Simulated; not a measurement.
# Os2O4, r2SCAN +U with spin-orbit coupling: a self-consistent calculation at fixed positions

Program: an electronic-structure code (development build), plane waves with its own PAW datasets. The cell is a known structure type with other elements put in, at an estimated volume. It was generated, and needn't be a real material.

## Input

Lengths are in Å, energies in eV and positions fractional. Keys for the starting density, mixing and convergence are left out.

```yaml
crystal:
  lattice:
    - [4.55010549, 0.0, 0.0]
    - [0.0, 4.55010549, 0.0]
    - [0.0, 0.0, 2.99101947]
  atoms:
    - { symbol: Os, position: [0.0, 0.0, 0.0] }
    - { symbol: Os, position: [0.5, 0.5, 0.5] }
    - { symbol: O, position: [0.304, 0.304, 0.0] }
    - { symbol: O, position: [0.696, 0.696, 0.0] }
    - { symbol: O, position: [0.804, 0.196, 0.5] }
    - { symbol: O, position: [0.196, 0.804, 0.5] }
kpoints:
  mp_grid: { grid: [4, 4, 6], shift: [0.0, 0.0, 0.0] }
magnetization:
  noncollinear: true
  spin_orbit: true
scf:
  occupations: { method: gaussian, width: 0.0144 }
hamiltonian:
  pseudopotentials: { kind: paw_fr }
  xc: r2scan
  hubbard:
    projectors: all-electron-ortho-atomic
    sites: [{ species: Os, l: d, u_eff: 3.14 }]
basis:
  ecutwfc: 500
```

## Result

- Free energy: -25010.2049 eV per cell, -4168.3675 eV per atom (its zero depends on the PAW datasets)
- Energy extrapolated to zero smearing: -25010.2047 eV per cell
- Valence electrons: 56
- k-points at the start of the run: 24
- Spin: spinor wavefunctions, with every site's spin moment under 0.01 μB

Electrons near each atom are the smooth valence density's integral over a sphere (radii in Å: Os 1.40, O 0.95). The spheres may overlap, only waves up to 11 Å⁻¹ are summed, and the values aren't ionic charges.

| Atom | Electrons |
|---|---|
| Os 1 | 15.68 |
| Os 2 | 15.68 |
| O 3 | 5.89 |
| O 4 | 5.89 |
| O 5 | 5.89 |
| O 6 | 5.89 |

Eigenvalues of the Hubbard occupation matrices (spin and orbital together):

- Os 1 5d: 0.36 0.36 0.38 0.38 0.42 0.42 0.90 0.90 0.98 0.98
- Os 2 5d: 0.36 0.36 0.38 0.38 0.42 0.42 0.90 0.90 0.98 0.98

Long-wave Fourier components of the smooth valence density, as its integral over the cell times exp(-iG·r), in electrons:

| h k l | d, Å | Re | Im |
|---|---|---|---|
| 1 1 0 | 3.217 | 21.1 | 0.00 |
| 1 -1 0 | 3.217 | 21.1 | 0.00 |
| 0 1 1 | 2.499 | 9.40 | 0.00 |
| 0 1 -1 | 2.499 | 9.40 | 0.00 |
| 1 0 1 | 2.499 | 9.40 | 0.00 |
| 1 0 -1 | 2.499 | 9.40 | 0.00 |
| 0 2 0 | 2.275 | 1.90 | 0.00 |
| 2 0 0 | 2.275 | 1.90 | 0.00 |
| 1 1 1 | 2.191 | -12.0 | 0.00 |
| 1 1 -1 | 2.191 | -12.0 | 0.00 |
| 1 -1 1 | 2.191 | 12.0 | 0.00 |
| 1 -1 -1 | 2.191 | 12.0 | 0.00 |
| 1 2 0 | 2.035 | 7.43 | 0.00 |
| 1 -2 0 | 2.035 | -7.43 | 0.00 |

A later search on this cell and these settings reached a state 96 meV per atom lower, so the state above isn't the ground state.
